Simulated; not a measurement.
# Ce12Ru4, PBE: a self-consistent calculation at fixed positions

Program: an electronic-structure code (development build), plane waves with its own PAW datasets. The cell is strained, with displaced atoms. It was generated, and needn't be a real material.

## Input

Lengths are in Å, energies in eV and positions fractional. Keys for the starting density, mixing and convergence are left out.

```yaml
crystal:
  lattice:
    - [7.23458297, -0.00270553, -0.18635804]
    - [-0.00368471, 9.93245682, -0.11324604]
    - [-0.16517982, -0.07370235, 6.3921678]
  atoms:
    - { symbol: Ce, position: [0.17441992, 0.07124954, 0.65427108] }
    - { symbol: Ce, position: [0.33004064, 0.93566728, 0.16145471] }
    - { symbol: Ce, position: [0.67479984, 0.44213106, 0.81163838] }
    - { symbol: Ce, position: [0.81779021, 0.56489102, 0.3273377] }
    - { symbol: Ce, position: [0.82873248, 0.93072439, 0.33047456] }
    - { symbol: Ce, position: [0.67630166, 0.06800812, 0.83139486] }
    - { symbol: Ce, position: [0.31782053, 0.56373344, 0.17228972] }
    - { symbol: Ce, position: [0.18129942, 0.43365351, 0.68657407] }
    - { symbol: Ce, position: [0.03317968, 0.24547368, 0.15086728] }
    - { symbol: Ce, position: [0.44463137, 0.74957889, 0.63195914] }
    - { symbol: Ce, position: [0.54273673, 0.26071094, 0.34170972] }
    - { symbol: Ce, position: [0.95632748, 0.74533241, 0.85623802] }
    - { symbol: Ru, position: [0.3791715, 0.24055189, 0.98366644] }
    - { symbol: Ru, position: [0.12953426, 0.75987159, 0.48469659] }
    - { symbol: Ru, position: [0.86652583, 0.24928563, 0.52676396] }
    - { symbol: Ru, position: [0.64034809, 0.74711537, 0.02099511] }
kpoints:
  mp_grid: { grid: [3, 2, 3], shift: [0.5, 0.0, 0.0] }
magnetization:
  spin_polarized: false
scf:
  occupations: { method: methfessel_paxton, width: 0.0118 }
  lower_state_search: "off"
hamiltonian:
  pseudopotentials: { kind: paw }
  xc: pbe
basis:
  ecutwfc: 420
```

## Result

- Free energy: -102423.4662 eV per cell, -6401.4666 eV per atom (its zero depends on the PAW datasets)
- Energy extrapolated to zero smearing: -102423.4660 eV per cell
- Valence electrons: 208
- k-points at the start of the run: 10
- Spin: not polarised

Electrons near each atom are the smooth valence density's integral over a sphere (radii in Å: Ce 1.40, Ru 1.40). The spheres may overlap, only waves up to 11 Å⁻¹ are summed, and the values aren't ionic charges.

| Atom | Electrons |
|---|---|
| Ce 1 | 9.38 |
| Ce 2 | 9.34 |
| Ce 3 | 9.36 |
| Ce 4 | 9.37 |
| Ce 5 | 9.40 |
| Ce 6 | 9.36 |
| Ce 7 | 9.35 |
| Ce 8 | 9.37 |
| Ce 9 | 9.44 |
| Ce 10 | 9.60 |
| Ce 11 | 9.61 |
| Ce 12 | 9.52 |
| Ru 13 | 15.28 |
| Ru 14 | 15.35 |
| Ru 15 | 15.27 |
| Ru 16 | 15.25 |

Long-wave Fourier components of the smooth valence density, as its integral over the cell times exp(-iG·r), in electrons:

| h k l | d, Å | Re | Im |
|---|---|---|---|
| 0 1 0 | 9.931 | 0.32 | -0.06 |
| 1 0 0 | 7.227 | -0.06 | 1.27 |
| 0 0 1 | 6.385 | -0.51 | -0.12 |
| 1 -1 0 | 5.848 | 0.74 | -3.07 |
| 1 1 0 | 5.839 | 1.57 | -0.10 |
| 0 1 -1 | 5.427 | -3.80 | 0.55 |
| 0 1 1 | 5.315 | 3.38 | -1.32 |
| 0 2 0 | 4.965 | -41.1 | -1.16 |
| 1 0 -1 | 4.912 | -30.8 | 0.21 |
| 1 0 1 | 4.667 | -29.4 | 2.01 |
| 1 1 -1 | 4.432 | -34.2 | 2.70 |
| 1 -1 -1 | 4.374 | 29.1 | 1.14 |
| 1 -1 1 | 4.253 | 27.9 | -2.11 |
| 1 1 1 | 4.195 | -33.9 | 3.17 |

This state isn't known to be the ground state.
